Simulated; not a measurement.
# Pd3FeB2, r2SCAN: a self-consistent calculation at fixed positions

Program: an electronic-structure code (development build), plane waves with its own PAW datasets. The cell is a known structure type with other elements put in, at an estimated volume. It was generated, and needn't be a real material.

## Input

Lengths are in Å, energies in eV and positions fractional. Keys for the starting density, mixing and convergence are left out.

```yaml
crystal:
  lattice:
    - [2.549394, 4.415678, 0.0]
    - [-2.549394, 4.415678, 0.0]
    - [0.0, 0.0, 2.871255]
  atoms:
    - { symbol: Pd, position: [0.5, 0.5, 0.5] }
    - { symbol: Pd, position: [0.5, 0.0, 0.5] }
    - { symbol: Pd, position: [0.0, 0.5, 0.5] }
    - { symbol: Fe, position: [0.0, 0.0, 0.0] }
    - { symbol: B, position: [0.3333, 0.3334, 0.0] }
    - { symbol: B, position: [0.6666, 0.6667, 0.0] }
kpoints:
  mp_grid: { grid: [4, 4, 6], shift: [0.0, 0.0, 0.0] }
magnetization:
  spin_polarized: false
scf:
  occupations: { method: methfessel_paxton, width: 0.2302 }
  lower_state_search: "off"
hamiltonian:
  pseudopotentials: { kind: paw }
  xc: r2scan
basis:
  ecutwfc: 500
```

## Result

- Free energy: -25751.3554 eV per cell, -4291.8926 eV per atom (its zero depends on the PAW datasets)
- Energy extrapolated to zero smearing: -25751.3507 eV per cell
- Valence electrons: 76
- k-points at the start of the run: 28
- Spin: not polarised

Electrons near each atom are the smooth valence density's integral over a sphere (radii in Å: Pd 1.40, Fe 1.40, B 1.15). The spheres may overlap, only waves up to 11 Å⁻¹ are summed, and the values aren't ionic charges.

| Atom | Electrons |
|---|---|
| Pd 1 | 18.23 |
| Pd 2 | 18.23 |
| Pd 3 | 18.23 |
| Fe 4 | 15.28 |
| B 5 | 3.52 |
| B 6 | 3.52 |

Long-wave Fourier components of the smooth valence density, as its integral over the cell times exp(-iG·r), in electrons:

| h k l | d, Å | Re | Im |
|---|---|---|---|
| 0 1 0 | 4.416 | -3.04 | 0.00 |
| 1 0 0 | 4.416 | -3.04 | 0.00 |
| 1 1 0 | 4.416 | -3.04 | 0.00 |
| 0 0 1 | 2.871 | -20.0 | 0.00 |
| 1 -1 0 | 2.549 | 2.23 | 0.00 |
| 1 2 0 | 2.549 | 2.23 | 0.00 |
| 2 1 0 | 2.549 | 2.23 | 0.00 |
| 0 1 1 | 2.407 | 18.4 | 0.00 |
| 0 1 -1 | 2.407 | 18.4 | 0.00 |
| 1 0 1 | 2.407 | 18.4 | 0.00 |
| 1 0 -1 | 2.407 | 18.4 | 0.00 |
| 1 1 1 | 2.407 | 18.4 | 0.00 |
| 1 1 -1 | 2.407 | 18.4 | 0.00 |
| 0 2 0 | 2.208 | 34.0 | 0.00 |

This state isn't known to be the ground state.
